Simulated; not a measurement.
# SiPd2Y, PBE with spin-orbit coupling: a self-consistent calculation at fixed positions

Program: an electronic-structure code (development build), plane waves with its own PAW datasets. The cell is a known structure type with other elements put in, at an estimated volume. It was generated, and needn't be a real material.

## Input

Lengths are in Å, energies in eV and positions fractional. Keys for the starting density, mixing and convergence are left out.

```yaml
crystal:
  lattice:
    - [0.0, 3.181762, 3.181762]
    - [3.181762, 0.0, 3.181762]
    - [3.181762, 3.181762, 0.0]
  atoms:
    - { symbol: Si, position: [0.0, 0.0, 0.0] }
    - { symbol: Pd, position: [0.25, 0.25, 0.25] }
    - { symbol: Pd, position: [0.75, 0.75, 0.75] }
    - { symbol: "Y", position: [0.5, 0.5, 0.5] }
kpoints:
  mp_grid: { grid: [5, 5, 5], shift: [0.0, 0.0, 0.0] }
magnetization:
  noncollinear: true
  spin_orbit: true
scf:
  occupations: { method: fermi_dirac, width: 0.0107 }
hamiltonian:
  pseudopotentials: { kind: paw_fr }
  xc: pbe
basis:
  ecutwfc: 420
```

## Result

- Free energy: -18437.5816 eV per cell, -4609.3954 eV per atom (its zero depends on the PAW datasets)
- Energy extrapolated to zero smearing: -18437.5798 eV per cell
- Valence electrons: 51
- k-points at the start of the run: 10
- Spin: spinor wavefunctions, with every site's spin moment under 0.01 μB

Electrons near each atom are the smooth valence density's integral over a sphere (radii in Å: Si 1.40, Pd 1.40, Y 1.40). The spheres may overlap, only waves up to 11 Å⁻¹ are summed, and the values aren't ionic charges.

| Atom | Electrons |
|---|---|
| Si 1 | 3.30 |
| Pd 2 | 17.48 |
| Pd 3 | 17.48 |
| Y 4 | 9.22 |

Long-wave Fourier components of the smooth valence density, as the integral over the cell of the density times exp(-iG·r), in electrons:

| h k l | d, Å | Re | Im |
|---|---|---|---|
| 0 0 1 | 3.674 | -4.81 | 0.00 |
| 0 1 0 | 3.674 | -4.81 | 0.00 |
| 1 0 0 | 3.674 | -4.81 | 0.00 |
| 1 1 1 | 3.674 | -4.81 | 0.00 |
| 0 1 1 | 3.182 | -17.5 | 0.00 |
| 1 0 1 | 3.182 | -17.5 | 0.00 |
| 1 1 0 | 3.182 | -17.5 | 0.00 |
| 0 1 -1 | 2.250 | 21.1 | 0.00 |
| 1 0 -1 | 2.250 | 21.1 | 0.00 |
| 1 1 2 | 2.250 | 21.1 | 0.00 |
| 1 2 1 | 2.250 | 21.1 | 0.00 |
| 1 -1 0 | 2.250 | 21.1 | 0.00 |
| 2 1 1 | 2.250 | 21.1 | 0.00 |
| 0 1 2 | 1.919 | -2.65 | 0.00 |

This state isn't known to be the ground state.
